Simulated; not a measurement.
# CH4, PBE: a self-consistent calculation at fixed positions

Program: an electronic-structure code (development build), plane waves with its own PAW datasets. The system is an isolated atom, molecule or cluster in a periodic box.

## Input

Lengths are in Å, energies in eV and positions fractional. Keys for the starting density, mixing and convergence are left out.

```yaml
crystal:
  lattice:
    - [13.334703, 0.0, 0.0]
    - [0.0, 13.365816, 0.0]
    - [0.0, 0.0, 13.351109]
  atoms:
    - { symbol: C, position: [0.498573061, 0.504452413, 0.514574887] }
    - { symbol: H, position: [0.559432164, 0.53233098, 0.55997356] }
    - { symbol: H, position: [0.526122052, 0.49031098, 0.44002644] }
    - { symbol: H, position: [0.469038526, 0.439542255, 0.547397853] }
    - { symbol: H, position: [0.440567836, 0.560457745, 0.509042461] }
kpoints:
  mp_grid: { grid: [1, 1, 1], shift: [0.0, 0.0, 0.0] }
magnetization:
  spin_polarized: false
scf:
  occupations: { method: fermi_dirac }
  lower_state_search: "off"
hamiltonian:
  pseudopotentials: { kind: paw }
  xc: pbe
basis:
  ecutwfc: 420
```

## Result

- Free energy: -315.6526 eV per cell, -63.1305 eV per atom (its zero depends on the PAW datasets)
- Energy extrapolated to zero smearing: -315.6526 eV per cell
- Valence electrons: 8
- k-points at the start of the run: 1
- Spin: not polarised

Electrons near each atom are the smooth valence density's integral over a sphere (radii in Å: C 1.06, H 0.66). The spheres may overlap, only waves up to 11 Å⁻¹ are summed, and the values aren't ionic charges.

| Atom | Electrons |
|---|---|
| C 1 | 4.69 |
| H 2 | 0.88 |
| H 3 | 0.89 |
| H 4 | 0.92 |
| H 5 | 0.89 |

Long-wave Fourier components of the smooth valence density, as its integral over the cell times exp(-iG·r), in electrons:

| h k l | d, Å | Re | Im |
|---|---|---|---|
| 0 1 0 | 13.366 | -7.65 | 0.25 |
| 0 0 1 | 13.351 | -7.61 | 0.70 |
| 1 0 0 | 13.335 | -7.65 | -0.06 |
| 0 1 1 | 9.446 | 7.26 | -0.90 |
| 0 1 -1 | 9.446 | 7.30 | 0.41 |
| 1 1 0 | 9.440 | 7.31 | -0.18 |
| 1 -1 0 | 9.440 | 7.31 | 0.25 |
| 1 0 1 | 9.435 | 7.29 | -0.57 |
| 1 0 -1 | 9.435 | 7.27 | 0.74 |
| 1 1 1 | 7.708 | -6.96 | 0.73 |
| 1 1 -1 | 7.708 | -6.98 | -0.42 |
| 1 -1 1 | 7.708 | -6.98 | 0.38 |
| 1 -1 -1 | 7.708 | -6.94 | -0.92 |
| 0 2 0 | 6.683 | 6.69 | -0.45 |

This state isn't known to be the ground state.
